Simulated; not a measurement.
# Hg2Sm2Cs2Se6, r2SCAN: a self-consistent calculation at fixed positions

Program: an electronic-structure code (development build), plane waves with its own PAW datasets. The cell matches entry 4313802 of the Crystallography Open Database, at 0.980 times its volume per atom.

## Input

Lengths are in Å, energies in eV and positions fractional. Keys for the starting density, mixing and convergence are left out.

```yaml
crystal:
  lattice:
    - [4.279708, 0.0, 0.0]
    - [2.139854, -7.906883, 0.0]
    - [0.0, 0.0, -11.100028]
  atoms:
    - { symbol: Hg, position: [0.45454, 0.09092, 0.75] }
    - { symbol: Hg, position: [0.54546, 0.90908, 0.25] }
    - { symbol: Sm, position: [0.0, 0.0, 0.0] }
    - { symbol: Sm, position: [0.0, 0.0, 0.5] }
    - { symbol: Cs, position: [0.74311, 0.51378, 0.75] }
    - { symbol: Cs, position: [0.25689, 0.48622, 0.25] }
    - { symbol: Se, position: [0.37732, 0.24536, 0.95434] }
    - { symbol: Se, position: [0.62268, 0.75464, 0.45434] }
    - { symbol: Se, position: [0.62268, 0.75464, 0.04566] }
    - { symbol: Se, position: [0.37732, 0.24536, 0.54566] }
    - { symbol: Se, position: [0.06084, 0.87832, 0.75] }
    - { symbol: Se, position: [0.93916, 0.12168, 0.25] }
kpoints:
  mp_grid: { grid: [4, 3, 2], shift: [0.0, 0.5, 0.5] }
magnetization:
  spin_polarized: false
scf:
  occupations: { method: gaussian, width: 0.0394 }
  lower_state_search: standard
hamiltonian:
  pseudopotentials: { kind: paw }
  xc: r2scan
basis:
  ecutwfc: 500
```

## Result

- Free energy: -88419.0614 eV per cell, -7368.2551 eV per atom (its zero depends on the PAW datasets)
- Energy extrapolated to zero smearing: -88419.0556 eV per cell
- Valence electrons: 186
- k-points at the start of the run: 7
- Spin: not polarised

Electrons near each atom are the smooth valence density's integral over a sphere (radii in Å: Hg 1.40, Sm 1.40, Cs 1.40, Se 1.40). The spheres may overlap, only waves up to 11 Å⁻¹ are summed, and the values aren't ionic charges.

| Atom | Electrons |
|---|---|
| Hg 1 | 18.69 |
| Hg 2 | 18.69 |
| Sm 3 | 13.62 |
| Sm 4 | 13.62 |
| Cs 5 | 6.71 |
| Cs 6 | 6.71 |
| Se 7 | 15.09 |
| Se 8 | 15.09 |
| Se 9 | 15.09 |
| Se 10 | 15.09 |
| Se 11 | 15.12 |
| Se 12 | 15.12 |

Long-wave Fourier components of the smooth valence density, as its integral over the cell times exp(-iG·r), in electrons:

| h k l | d, Å | Re | Im |
|---|---|---|---|
| 0 1 0 | 7.907 | 68.3 | 0.00 |
| 0 1 1 | 6.440 | 14.4 | 0.00 |
| 0 1 -1 | 6.440 | -14.4 | 0.00 |
| 0 0 2 | 5.550 | -1.62 | 0.00 |
| 0 1 2 | 4.543 | -11.0 | 0.00 |
| 0 1 -2 | 4.543 | -11.0 | 0.00 |
| 1 0 0 | 4.131 | -20.9 | 0.00 |
| 1 1 0 | 4.131 | -20.9 | 0.00 |
| 0 2 0 | 3.953 | -6.70 | 0.00 |
| 1 0 1 | 3.872 | 18.7 | 0.00 |
| 1 0 -1 | 3.872 | -18.7 | 0.00 |
| 1 1 1 | 3.872 | -18.7 | 0.00 |
| 1 1 -1 | 3.872 | 18.7 | 0.00 |
| 0 2 1 | 3.724 | 3.89 | 0.00 |

This state isn't known to be the ground state.
